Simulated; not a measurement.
# Si2Au2Co2, PBE with spin-orbit coupling: a self-consistent calculation at fixed positions

Program: an electronic-structure code (development build), plane waves with its own PAW datasets. The cell is a known structure type with other elements put in, at an estimated volume. It was generated, and needn't be a real material.

## Input

Lengths are in Å, energies in eV and positions fractional. Keys for the starting density, mixing and convergence are left out.

```yaml
crystal:
  lattice:
    - [3.359167, 0.0, 0.0]
    - [0.0, 3.359167, 0.0]
    - [0.0, 0.0, 7.543005]
  atoms:
    - { symbol: Si, position: [0.0, 0.0, 0.0] }
    - { symbol: Si, position: [0.5, 0.5, 0.0] }
    - { symbol: Au, position: [0.5, 0.0, 0.609] }
    - { symbol: Au, position: [0.0, 0.5, 0.391] }
    - { symbol: Co, position: [0.5, 0.0, 0.256] }
    - { symbol: Co, position: [0.0, 0.5, 0.744] }
kpoints:
  mp_grid: { grid: [5, 5, 3], shift: [0.5, 0.5, 0.0] }
magnetization:
  noncollinear: true
  spin_orbit: true
scf:
  occupations: { method: fermi_dirac }
hamiltonian:
  pseudopotentials: { kind: paw_fr }
  xc: pbe
basis:
  ecutwfc: 420
```

## Result

- Free energy: -37897.0083 eV per cell, -6316.1680 eV per atom (its zero depends on the PAW datasets)
- Energy extrapolated to zero smearing: -37896.9186 eV per cell
- Valence electrons: 80
- k-points at the start of the run: 12
- Spin: spinor wavefunctions, with every site's spin moment under 0.01 μB

Electrons near each atom are the smooth valence density's integral over a sphere (radii in Å: Si 1.40, Au 1.40, Co 1.39). The spheres may overlap, only waves up to 11 Å⁻¹ are summed, and the values aren't ionic charges.

| Atom | Electrons |
|---|---|
| Si 1 | 3.78 |
| Si 2 | 3.78 |
| Au 3 | 18.03 |
| Au 4 | 18.03 |
| Co 5 | 16.81 |
| Co 6 | 16.81 |

Long-wave Fourier components of the smooth valence density, as its integral over the cell times exp(-iG·r), in electrons:

| h k l | d, Å | Re | Im |
|---|---|---|---|
| 0 0 1 | 7.543 | -21.7 | 0.00 |
| 0 0 2 | 3.772 | -18.8 | 0.00 |
| 0 1 1 | 3.069 | 0.00 | -10.4 |
| 0 1 -1 | 3.069 | 0.00 | 10.4 |
| 1 0 1 | 3.069 | 0.00 | 10.4 |
| 1 0 -1 | 3.069 | 0.00 | -10.4 |
| 0 0 3 | 2.514 | 12.6 | 0.00 |
| 0 1 2 | 2.509 | 0.00 | -17.4 |
| 0 1 -2 | 2.509 | 0.00 | 17.4 |
| 1 0 2 | 2.509 | 0.00 | 17.4 |
| 1 0 -2 | 2.509 | 0.00 | -17.4 |
| 1 1 0 | 2.375 | -39.2 | 0.00 |
| 1 -1 0 | 2.375 | -39.2 | 0.00 |
| 1 1 1 | 2.266 | 14.5 | 0.00 |

A later search on this cell and these settings reached a state 2.1 meV per atom lower, so the state above isn't the ground state.
